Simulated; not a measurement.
# Te2, r2SCAN0: a self-consistent calculation at fixed positions

Program: an electronic-structure code (development build), plane waves with its own PAW datasets. The system is an isolated atom, molecule or cluster in a periodic box.

## Input

Lengths are in Å, energies in eV and positions fractional. Keys for the starting density, mixing and convergence are left out.

```yaml
crystal:
  lattice:
    - [11.407788, 0.0, 0.0]
    - [0.0, 11.407788, 0.0]
    - [0.0, 0.0, 11.407788]
  atoms:
    - { symbol: Te, position: [0.5, 0.5, 0.399837403], spin: 1.0 }
    - { symbol: Te, position: [0.5, 0.5, 0.600162597], spin: 1.0 }
kpoints:
  mp_grid: { grid: [1, 1, 1], shift: [0, 0, 0] }
magnetization:
  spin_polarized: true
scf:
  occupations: { method: fermi_dirac }
hamiltonian:
  pseudopotentials: { kind: paw }
  xc: r2scan0
basis:
  ecutwfc: 500
```

## Result

- Free energy: -13987.5351 eV per cell, -6993.7676 eV per atom (its zero depends on the PAW datasets)
- Energy extrapolated to zero smearing: -13987.5351 eV per cell
- Valence electrons: 32
- k-points at the start of the run: 1
- Spin: collinear
- Total spin moment of the cell: about 2.0 μB

Electrons near each atom are the smooth valence density's integral over a sphere (radii in Å: Te 1.40). The spheres may overlap, only waves up to 11 Å⁻¹ are summed, and the values aren't ionic charges. The spin moments are the program's own, from other spheres that don't overlap.

| Atom | Electrons | Spin moment, μB |
|---|---|---|
| Te 1 | 14.27 | 0.28 |
| Te 2 | 14.27 | 0.28 |

Long-wave Fourier components of the smooth valence density, as its integral over the cell times exp(-iG·r), in electrons:

| h k l | d, Å | Re | Im |
|---|---|---|---|
| 0 0 1 | 11.408 | -24.8 | 0.00 |
| 0 1 0 | 11.408 | -30.6 | 0.00 |
| 1 0 0 | 11.408 | -30.6 | 0.00 |
| 0 1 1 | 8.066 | 23.7 | 0.00 |
| 0 1 -1 | 8.066 | 23.7 | 0.00 |
| 1 0 1 | 8.066 | 23.7 | 0.00 |
| 1 0 -1 | 8.066 | 23.7 | 0.00 |
| 1 1 0 | 8.066 | 29.2 | 0.00 |
| 1 -1 0 | 8.066 | 29.2 | 0.00 |
| 1 1 1 | 6.586 | -22.7 | 0.00 |
| 1 1 -1 | 6.586 | -22.7 | 0.00 |
| 1 -1 1 | 6.586 | -22.7 | 0.00 |
| 1 -1 -1 | 6.586 | -22.7 | 0.00 |
| 0 0 2 | 5.704 | 8.31 | 0.00 |

This state isn't known to be the ground state.
